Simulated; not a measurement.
# NiCa2N2, a composed functional: a self-consistent calculation at fixed positions

Program: an electronic-structure code (development build), plane waves with its own PAW datasets. The cell is a slab in vacuum. It was generated, and needn't be a real material.

## Input

Lengths are in Å, energies in eV and positions fractional. Keys for the starting density, mixing and convergence are left out.

```yaml
crystal:
  lattice:
    - [3.610179, 0.0, 0.0]
    - [1.809158, -6.420512, 0.0]
    - [0.0, 0.0, 19.38859853]
  atoms:
    - { symbol: Ni, position: [0.014888, 0.94315, 0.49479374] }
    - { symbol: Ca, position: [0.393282, 0.281492, 0.43840198] }
    - { symbol: Ca, position: [0.664031, 0.584157, 0.56159802] }
    - { symbol: "N", position: [0.183871, 0.681535, 0.47096282] }
    - { symbol: "N", position: [0.914005, 0.197956, 0.52151479] }
kpoints:
  mp_grid: { grid: [5, 3, 1], shift: [0.0, 0.5, 0.0] }
magnetization:
  spin_polarized: false
scf:
  occupations: { method: fermi_dirac }
  lower_state_search: "off"
hamiltonian:
  pseudopotentials: { kind: paw }
  xc: { exchange: rpw86, correlation: lyp }
efield:
  axis: 3
  dipole_correction: true
  amplitude: -0.035
basis:
  ecutwfc: 420
```

## Result

- Free energy: -10319.9236 eV per cell, -2063.9847 eV per atom (its zero depends on the PAW datasets)
- Energy extrapolated to zero smearing: -10319.8238 eV per cell
- Valence electrons: 48
- k-points at the start of the run: 8
- Spin: not polarised

Electrons near each atom are the smooth valence density's integral over a sphere (radii in Å: Ni 1.38, Ca 1.40, N 1.02). The spheres may overlap, only waves up to 11 Å⁻¹ are summed, and the values aren't ionic charges.

| Atom | Electrons |
|---|---|
| Ni 1 | 18.46 |
| Ca 2 | 8.46 |
| Ca 3 | 8.43 |
| N 4 | 4.70 |
| N 5 | 4.77 |

Long-wave Fourier components of the smooth valence density, as its integral over the cell times exp(-iG·r), in electrons:

| h k l | d, Å | Re | Im |
|---|---|---|---|
| 0 0 1 | 19.389 | -45.9 | -0.81 |
| 0 0 2 | 9.694 | 40.1 | 1.59 |
| 0 0 3 | 6.463 | -32.1 | -2.28 |
| 0 1 0 | 6.420 | 6.49 | 1.75 |
| 0 1 1 | 6.095 | -9.95 | -3.95 |
| 0 1 -1 | 6.095 | -4.30 | -0.04 |
| 0 1 2 | 5.353 | 13.7 | 6.14 |
| 0 1 -2 | 5.353 | 3.99 | -0.83 |
| 0 0 4 | 4.847 | 23.5 | 2.80 |
| 0 1 3 | 4.555 | -16.7 | -7.90 |
| 0 1 -3 | 4.555 | -5.57 | 0.79 |
| 0 0 5 | 3.878 | -15.7 | -3.14 |
| 0 1 4 | 3.869 | 18.3 | 8.95 |
| 0 1 -4 | 3.869 | 8.58 | -0.02 |

This state isn't known to be the ground state.
